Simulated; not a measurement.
# YMo, PBE with spin-orbit coupling: a self-consistent calculation at fixed positions

Program: an electronic-structure code (development build), plane waves with its own PAW datasets. The cell is a known structure type with other elements put in, then strained and with its atoms displaced. It was generated, and needn't be a real material.

## Input

Lengths are in Å, energies in eV and positions fractional. Keys for the starting density, mixing and convergence are left out.

```yaml
crystal:
  lattice:
    - [3.493676, -0.004767, 0.011419]
    - [-0.004767, 3.477258, -0.030924]
    - [0.011419, -0.030924, 3.505402]
  atoms:
    - { symbol: "Y", position: [0.481634, 0.492957, 0.535368] }
    - { symbol: Mo, position: [0.947468, 0.026105, 0.986054] }
kpoints:
  mp_grid: { grid: [5, 5, 5], shift: [0.0, 0.0, 0.5] }
magnetization:
  noncollinear: true
  spin_orbit: true
scf:
  occupations: { method: fermi_dirac, width: 0.0712 }
hamiltonian:
  pseudopotentials: { kind: paw_fr }
  xc: pbe
basis:
  ecutwfc: 420
```

## Result

- Free energy: -8805.0905 eV per cell, -4402.5452 eV per atom (its zero depends on the PAW datasets)
- Energy extrapolated to zero smearing: -8805.0544 eV per cell
- Valence electrons: 25
- k-points at the start of the run: 63
- Spin: spinor wavefunctions, with every site's spin moment under 0.01 μB

Electrons near each atom are the smooth valence density's integral over a sphere (radii in Å: Y 1.40, Mo 1.40). The spheres may overlap, only waves up to 11 Å⁻¹ are summed, and the values aren't ionic charges.

| Atom | Electrons |
|---|---|
| Y 1 | 9.18 |
| Mo 2 | 12.57 |

Long-wave Fourier components of the smooth valence density, as its integral over the cell times exp(-iG·r), in electrons:

| h k l | d, Å | Re | Im |
|---|---|---|---|
| 0 0 1 | 3.505 | 2.78 | 2.17 |
| 1 0 0 | 3.494 | 2.26 | 2.19 |
| 0 1 0 | 3.477 | 2.58 | -1.74 |
| 0 1 -1 | 2.490 | 9.94 | -0.46 |
| 1 0 1 | 2.482 | 9.67 | 2.06 |
| 1 -1 0 | 2.468 | 9.43 | 3.19 |
| 1 0 -1 | 2.466 | 9.72 | 2.80 |
| 1 1 0 | 2.461 | 10.0 | 1.65 |
| 0 1 1 | 2.447 | 9.93 | -1.17 |
| 1 -1 1 | 2.034 | 0.83 | 2.88 |
| 1 1 -1 | 2.022 | 1.71 | -0.73 |
| 1 1 1 | 2.007 | 1.37 | 1.26 |
| 1 -1 -1 | 2.002 | 1.27 | 0.89 |
| 0 0 2 | 1.752 | 5.15 | -0.30 |

This state isn't known to be the ground state.
